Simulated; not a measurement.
# Sr2MnSnSe4, PBE with spin-orbit coupling: a self-consistent calculation at fixed positions

Program: an electronic-structure code (development build), plane waves with its own PAW datasets. The cell is a known structure type with other elements put in, at an estimated volume. It was generated, and needn't be a real material.

## Input

Lengths are in Å, energies in eV and positions fractional. Keys for the starting density, mixing and convergence are left out.

```yaml
crystal:
  lattice:
    - [-4.04595141, 4.04595141, 3.40317103]
    - [4.04595141, -4.04595141, 3.40317103]
    - [4.04595141, 4.04595141, -3.40317103]
  atoms:
    - { symbol: Sr, position: [0.5, 0.0, 0.5] }
    - { symbol: Sr, position: [0.0, 0.5, 0.5] }
    - { symbol: Mn, position: [0.5, 0.5, 0.0], spin: 4.5, spin_axis: [0.60774, 0.60774, -0.51119] }
    - { symbol: Sn, position: [0.0, 0.0, 0.0] }
    - { symbol: Se, position: [0.4262, 0.4262, 0.3588] }
    - { symbol: Se, position: [0.5738, 0.9326, 0.0] }
    - { symbol: Se, position: [0.0674, 0.0674, 0.6412] }
    - { symbol: Se, position: [0.9326, 0.5738, 0.0] }
kpoints:
  mp_grid: { grid: [4, 4, 3], shift: [0.5, 0.5, 0.5] }
magnetization:
  noncollinear: true
  spin_orbit: true
scf:
  occupations: { method: fermi_dirac }
hamiltonian:
  pseudopotentials: { kind: paw_fr }
  xc: pbe
basis:
  ecutwfc: 420
```

## Result

- Free energy: -38898.8898 eV per cell, -4862.3612 eV per atom (its zero depends on the PAW datasets)
- Energy extrapolated to zero smearing: -38898.8289 eV per cell
- Valence electrons: 113
- k-points at the start of the run: 26
- Spin: spinor wavefunctions
- Total spin moment of the cell: about (3.3, 3.3, -0.3) μB

Electrons near each atom are the smooth valence density's integral over a sphere (radii in Å: Sr 1.40, Mn 1.40, Sn 1.40, Se 1.40). The spheres may overlap, only waves up to 11 Å⁻¹ are summed, and the values aren't ionic charges. The spin moments are the program's own, under a smooth weight round each atom that overlaps its neighbours', so an atom can show some of a neighbour's spin and they needn't add up to the total.

| Atom | Electrons | Spin moment (x, y, z), μB |
|---|---|---|
| Sr 1 | 7.97 | -0.01, -0.01, 0.00 |
| Sr 2 | 7.97 | -0.01, -0.01, 0.00 |
| Mn 3 | 13.88 | 2.77, 2.77, -0.22 |
| Sn 4 | 12.29 | 0.00, 0.00, 0.00 |
| Se 5 | 15.03 | 0.02, 0.02, 0.00 |
| Se 6 | 15.03 | 0.02, 0.02, 0.00 |
| Se 7 | 15.03 | 0.02, 0.02, 0.00 |
| Se 8 | 15.03 | 0.02, 0.02, 0.00 |

Long-wave Fourier components of the smooth valence density, as its integral over the cell times exp(-iG·r), in electrons:

| h k l | d, Å | Re | Im |
|---|---|---|---|
| 0 0 1 | 5.722 | 20.3 | 0.00 |
| 1 -1 0 | 5.722 | 20.3 | 0.00 |
| 0 1 0 | 5.209 | -1.19 | 0.00 |
| 0 1 -1 | 5.209 | -1.19 | 0.00 |
| 1 0 0 | 5.209 | -1.19 | 0.00 |
| 1 0 -1 | 5.209 | -1.19 | 0.00 |
| 1 -1 1 | 4.046 | 1.76 | 0.00 |
| 1 -1 -1 | 4.046 | 1.76 | 0.00 |
| 1 1 -1 | 3.403 | -16.7 | 0.00 |
| 0 1 1 | 3.195 | -2.38 | 31.8 |
| 0 1 -2 | 3.195 | -2.38 | 31.8 |
| 1 0 1 | 3.195 | -2.38 | 31.8 |
| 1 0 -2 | 3.195 | -2.38 | 31.8 |
| 1 -2 0 | 3.195 | -2.38 | 31.8 |

This state isn't known to be the ground state.
